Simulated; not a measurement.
# Cs2AuCl6Na, r2SCAN: a self-consistent calculation at fixed positions

Program: an electronic-structure code (development build), plane waves with its own PAW datasets. The cell is a known structure type with other elements put in, at an estimated volume. It was generated, and needn't be a real material.

## Input

Lengths are in Å, energies in eV and positions fractional. Keys for the starting density, mixing and convergence are left out.

```yaml
crystal:
  lattice:
    - [0.0, 5.331409, 5.331409]
    - [5.331409, 0.0, 5.331409]
    - [5.331409, 5.331409, 0.0]
  atoms:
    - { symbol: Cs, position: [0.25, 0.25, 0.25] }
    - { symbol: Cs, position: [0.75, 0.75, 0.75] }
    - { symbol: Au, position: [0.0, 0.0, 0.0] }
    - { symbol: Cl, position: [0.7561, 0.2439, 0.2439] }
    - { symbol: Cl, position: [0.2439, 0.7561, 0.2439] }
    - { symbol: Cl, position: [0.2439, 0.7561, 0.7561] }
    - { symbol: Cl, position: [0.7561, 0.2439, 0.7561] }
    - { symbol: Cl, position: [0.2439, 0.2439, 0.7561] }
    - { symbol: Cl, position: [0.7561, 0.7561, 0.2439] }
    - { symbol: Na, position: [0.5, 0.5, 0.5] }
kpoints:
  mp_grid: { grid: [3, 3, 3], shift: [0.0, 0.0, 0.0] }
magnetization:
  spin_polarized: false
scf:
  occupations: { method: fermi_dirac }
  lower_state_search: "off"
hamiltonian:
  pseudopotentials: { kind: paw }
  xc: r2scan
basis:
  ecutwfc: 500
```

## Result

- Free energy: -32539.6848 eV per cell, -3253.9685 eV per atom (its zero depends on the PAW datasets)
- Energy extrapolated to zero smearing: -32539.5904 eV per cell
- Valence electrons: 88
- k-points at the start of the run: 4
- Spin: not polarised

Electrons near each atom are the smooth valence density's integral over a sphere (radii in Å: Cs 1.40, Au 1.40, Cl 1.28, Na 1.40). The spheres may overlap, only waves up to 11 Å⁻¹ are summed, and the values aren't ionic charges.

| Atom | Electrons |
|---|---|
| Cs 1 | 6.67 |
| Cs 2 | 6.67 |
| Au 3 | 17.52 |
| Cl 4 | 6.16 |
| Cl 5 | 6.16 |
| Cl 6 | 6.16 |
| Cl 7 | 6.16 |
| Cl 8 | 6.16 |
| Cl 9 | 6.16 |
| Na 10 | 8.29 |

Long-wave Fourier components of the smooth valence density, as its integral over the cell times exp(-iG·r), in electrons:

| h k l | d, Å | Re | Im |
|---|---|---|---|
| 0 0 1 | 6.156 | 9.90 | 0.00 |
| 0 1 0 | 6.156 | 9.90 | 0.00 |
| 1 0 0 | 6.156 | 9.90 | 0.00 |
| 1 1 1 | 6.156 | 9.90 | 0.00 |
| 0 1 1 | 5.331 | 23.0 | 0.00 |
| 1 0 1 | 5.331 | 23.0 | 0.00 |
| 1 1 0 | 5.331 | 23.0 | 0.00 |
| 0 1 -1 | 3.770 | 20.3 | 0.00 |
| 1 0 -1 | 3.770 | 20.3 | 0.00 |
| 1 1 2 | 3.770 | 20.3 | 0.00 |
| 1 2 1 | 3.770 | 20.3 | 0.00 |
| 1 -1 0 | 3.770 | 20.3 | 0.00 |
| 2 1 1 | 3.770 | 20.3 | 0.00 |
| 0 1 2 | 3.215 | 5.17 | 0.00 |

This state isn't known to be the ground state.
